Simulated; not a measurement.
# Ge4NdRh4, PBE: a self-consistent calculation at fixed positions

Program: an electronic-structure code (development build), plane waves with its own PAW datasets. The cell is a crystal's, with a point defect. It was generated, and needn't be a real material.

## Input

Lengths are in Å, energies in eV and positions fractional. Keys for the starting density, mixing and convergence are left out.

```yaml
crystal:
  lattice:
    - [-2.08204, 2.109352, 5.294345]
    - [4.182167, 0.03981, -0.008767]
    - [0.079619, 8.52529, -0.003334]
  atoms:
    - { symbol: Ge, position: [0.742191, 0.382602, 0.311635] }
    - { symbol: Ge, position: [0.751551, 0.376185, 0.814159] }
    - { symbol: Ge, position: [0.242529, 0.622812, 0.15908] }
    - { symbol: Ge, position: [0.161112, 0.557114, 0.720199] }
    - { symbol: Nd, position: [0.034654, 0.015425, 0.493094] }
    - { symbol: Rh, position: [0.471405, 0.216386, 0.636296] }
    - { symbol: Rh, position: [0.518722, 0.239841, 0.13385] }
    - { symbol: Rh, position: [0.507366, 0.727838, 0.893919] }
    - { symbol: Rh, position: [0.501362, 0.764323, 0.3914] }
kpoints:
  mp_grid: { grid: [4, 5, 3], shift: [0.5, 0.5, 0.0] }
magnetization:
  spin_polarized: false
scf:
  occupations: { method: fermi_dirac }
  lower_state_search: "off"
hamiltonian:
  pseudopotentials: { kind: paw }
  xc: pbe
basis:
  ecutwfc: 420
```

## Result

- Free energy: -50123.7857 eV per cell, -5569.3095 eV per atom (its zero depends on the PAW datasets)
- Energy extrapolated to zero smearing: -50123.4227 eV per cell
- Valence electrons: 138
- k-points at the start of the run: 30
- Spin: not polarised

Electrons near each atom are the smooth valence density's integral over a sphere (radii in Å: Ge 1.40, Nd 1.40, Rh 1.40). The spheres may overlap, only waves up to 11 Å⁻¹ are summed, and the values aren't ionic charges.

| Atom | Electrons |
|---|---|
| Ge 1 | 13.27 |
| Ge 2 | 13.42 |
| Ge 3 | 13.18 |
| Ge 4 | 13.12 |
| Nd 5 | 11.44 |
| Rh 6 | 16.16 |
| Rh 7 | 16.29 |
| Rh 8 | 16.34 |
| Rh 9 | 16.21 |

Long-wave Fourier components of the smooth valence density, as its integral over the cell times exp(-iG·r), in electrons:

| h k l | d, Å | Re | Im |
|---|---|---|---|
| 0 0 1 | 7.909 | -7.02 | 1.23 |
| 1 0 1 | 5.433 | -8.52 | 7.41 |
| 1 0 0 | 5.291 | -40.9 | -0.52 |
| 0 0 2 | 3.954 | -19.2 | 1.93 |
| 1 0 2 | 3.952 | -29.7 | -5.81 |
| 1 -1 0 | 3.894 | -24.3 | -3.11 |
| 0 1 0 | 3.883 | -22.6 | -4.25 |
| 1 0 -1 | 3.792 | -11.4 | -4.97 |
| 0 1 1 | 3.721 | -10.8 | -0.17 |
| 1 -1 1 | 3.672 | -10.1 | 4.48 |
| 1 -1 -1 | 3.339 | -8.43 | 3.12 |
| 0 1 -1 | 3.290 | -15.2 | 7.08 |
| 0 1 2 | 3.013 | 2.20 | 6.96 |
| 1 -1 2 | 2.957 | 2.96 | 12.2 |

This state isn't known to be the ground state.
